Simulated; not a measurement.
# Mg8Ca4, a composed functional: a self-consistent calculation at fixed positions

Program: an electronic-structure code (development build), plane waves with its own PAW datasets. The cell matches entry 1536923 of the Crystallography Open Database, at 1.021 times its volume per atom.

## Input

Lengths are in Å, energies in eV and positions fractional. Keys for the starting density, mixing and convergence are left out.

```yaml
crystal:
  lattice:
    - [6.29562082, 0.0, 0.0]
    - [-3.14781041, 5.4521639, 0.0]
    - [0.0, 0.0, 10.21296537]
  atoms:
    - { symbol: Mg, position: [0.0, 0.0, 0.0] }
    - { symbol: Mg, position: [0.0, 0.0, 0.5] }
    - { symbol: Mg, position: [0.83119, 0.66238, 0.25] }
    - { symbol: Mg, position: [0.16881, 0.83119, 0.75] }
    - { symbol: Mg, position: [0.33762, 0.16881, 0.25] }
    - { symbol: Mg, position: [0.16881, 0.33762, 0.75] }
    - { symbol: Mg, position: [0.83119, 0.16881, 0.25] }
    - { symbol: Mg, position: [0.66238, 0.83119, 0.75] }
    - { symbol: Ca, position: [0.3333, 0.6667, 0.06193] }
    - { symbol: Ca, position: [0.6666, 0.3333, 0.56193] }
    - { symbol: Ca, position: [0.3333, 0.6667, 0.43807] }
    - { symbol: Ca, position: [0.6667, 0.3334, 0.93807] }
kpoints:
  mp_grid: { grid: [4, 4, 2], shift: [0.0, 0.0, 0.0] }
magnetization:
  spin_polarized: false
scf:
  occupations: { method: fermi_dirac }
  lower_state_search: "off"
hamiltonian:
  pseudopotentials: { kind: paw }
  xc: { exchange: rpbe, correlation: lda }
basis:
  ecutwfc: 420
```

## Result

- Free energy: -22882.2305 eV per cell, -1906.8525 eV per atom (its zero depends on the PAW datasets)
- Energy extrapolated to zero smearing: -22882.0611 eV per cell
- Valence electrons: 120
- k-points at the start of the run: 14
- Spin: not polarised

Electrons near each atom are the smooth valence density's integral over a sphere (radii in Å: Mg 1.40, Ca 1.40). The spheres may overlap, only waves up to 11 Å⁻¹ are summed, and the values aren't ionic charges.

| Atom | Electrons |
|---|---|
| Mg 1 | 8.86 |
| Mg 2 | 8.86 |
| Mg 3 | 8.87 |
| Mg 4 | 8.86 |
| Mg 5 | 8.87 |
| Mg 6 | 8.87 |
| Mg 7 | 8.86 |
| Mg 8 | 8.87 |
| Ca 9 | 8.36 |
| Ca 10 | 8.36 |
| Ca 11 | 8.36 |
| Ca 12 | 8.36 |

Long-wave Fourier components of the smooth valence density, as its integral over the cell times exp(-iG·r), in electrons:

| h k l | d, Å | Re | Im |
|---|---|---|---|
| 1 -1 0 | 5.452 | 9.52 | -0.01 |
| 0 1 0 | 5.452 | 9.53 | 0.00 |
| 1 0 0 | 5.452 | 9.53 | 0.00 |
| 0 0 2 | 5.106 | -12.3 | 0.00 |
| 1 -1 1 | 4.810 | -5.27 | 0.00 |
| 1 -1 -1 | 4.810 | 5.27 | 0.00 |
| 0 1 1 | 4.810 | -5.27 | 0.00 |
| 0 1 -1 | 4.810 | 5.27 | 0.00 |
| 1 0 1 | 4.810 | 5.27 | 0.00 |
| 1 0 -1 | 4.810 | -5.27 | 0.00 |
| 1 -1 2 | 3.727 | -0.73 | 0.00 |
| 1 -1 -2 | 3.727 | -0.73 | 0.00 |
| 1 0 2 | 3.727 | -0.72 | 0.00 |
| 1 0 -2 | 3.727 | -0.72 | 0.00 |

This state isn't known to be the ground state.
